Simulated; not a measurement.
# YCl12, r2SCAN: a self-consistent calculation at fixed positions

Program: an electronic-structure code (development build), plane waves with its own PAW datasets. The cell is a known structure type with other elements put in, at an estimated volume. It was generated, and needn't be a real material.

## Input

Lengths are in Å, energies in eV and positions fractional. Keys for the starting density, mixing and convergence are left out.

```yaml
crystal:
  lattice:
    - [0.0, 5.579322, 5.579322]
    - [5.579322, 0.0, 5.579322]
    - [5.579322, 5.579322, 0.0]
  atoms:
    - { symbol: "Y", position: [0.0, 0.0, 0.0] }
    - { symbol: Cl, position: [0.8412, 0.5, 0.5] }
    - { symbol: Cl, position: [0.8412, 0.5, 0.1588] }
    - { symbol: Cl, position: [0.5, 0.8412, 0.1588] }
    - { symbol: Cl, position: [0.5, 0.8412, 0.5] }
    - { symbol: Cl, position: [0.1588, 0.5, 0.5] }
    - { symbol: Cl, position: [0.5, 0.1588, 0.5] }
    - { symbol: Cl, position: [0.5, 0.1588, 0.8412] }
    - { symbol: Cl, position: [0.1588, 0.5, 0.8412] }
    - { symbol: Cl, position: [0.1588, 0.8412, 0.5] }
    - { symbol: Cl, position: [0.5, 0.5, 0.8412] }
    - { symbol: Cl, position: [0.5, 0.5, 0.1588] }
    - { symbol: Cl, position: [0.8412, 0.1588, 0.5] }
kpoints:
  mp_grid: { grid: [3, 3, 3], shift: [0.0, 0.0, 0.0] }
magnetization:
  spin_polarized: false
scf:
  occupations: { method: fermi_dirac }
  lower_state_search: "off"
hamiltonian:
  pseudopotentials: { kind: paw }
  xc: r2scan
basis:
  ecutwfc: 500
```

## Result

- Free energy: -16852.9488 eV per cell, -1296.3807 eV per atom (its zero depends on the PAW datasets)
- Energy extrapolated to zero smearing: -16852.6832 eV per cell
- Valence electrons: 95
- k-points at the start of the run: 4
- Spin: not polarised

Electrons near each atom are the smooth valence density's integral over a sphere (radii in Å: Y 1.40, Cl 1.28). The spheres may overlap, only waves up to 11 Å⁻¹ are summed, and the values aren't ionic charges.

| Atom | Electrons |
|---|---|
| Y 1 | 8.41 |
| Cl 2 | 6.06 |
| Cl 3 | 6.06 |
| Cl 4 | 6.06 |
| Cl 5 | 6.06 |
| Cl 6 | 6.06 |
| Cl 7 | 6.06 |
| Cl 8 | 6.06 |
| Cl 9 | 6.06 |
| Cl 10 | 6.06 |
| Cl 11 | 6.06 |
| Cl 12 | 6.06 |
| Cl 13 | 6.06 |

Long-wave Fourier components of the smooth valence density, as its integral over the cell times exp(-iG·r), in electrons:

| h k l | d, Å | Re | Im |
|---|---|---|---|
| 1 1 1 | 6.442 | -8.18 | 0.00 |
| 0 0 1 | 6.442 | -8.18 | 0.00 |
| 0 1 0 | 6.442 | -8.18 | 0.00 |
| 1 0 0 | 6.442 | -8.18 | 0.00 |
| 0 1 1 | 5.579 | 5.66 | 0.00 |
| 1 0 1 | 5.579 | 5.66 | 0.00 |
| 1 1 0 | 5.579 | 5.66 | 0.00 |
| 1 2 1 | 3.945 | -8.31 | 0.00 |
| 2 1 1 | 3.945 | -8.31 | 0.00 |
| 0 1 -1 | 3.945 | -8.31 | 0.00 |
| 1 0 -1 | 3.945 | -8.31 | 0.00 |
| 1 1 2 | 3.945 | -8.31 | 0.00 |
| 1 -1 0 | 3.945 | -8.31 | 0.00 |
| 0 1 2 | 3.365 | 17.2 | 0.00 |

This state isn't known to be the ground state.
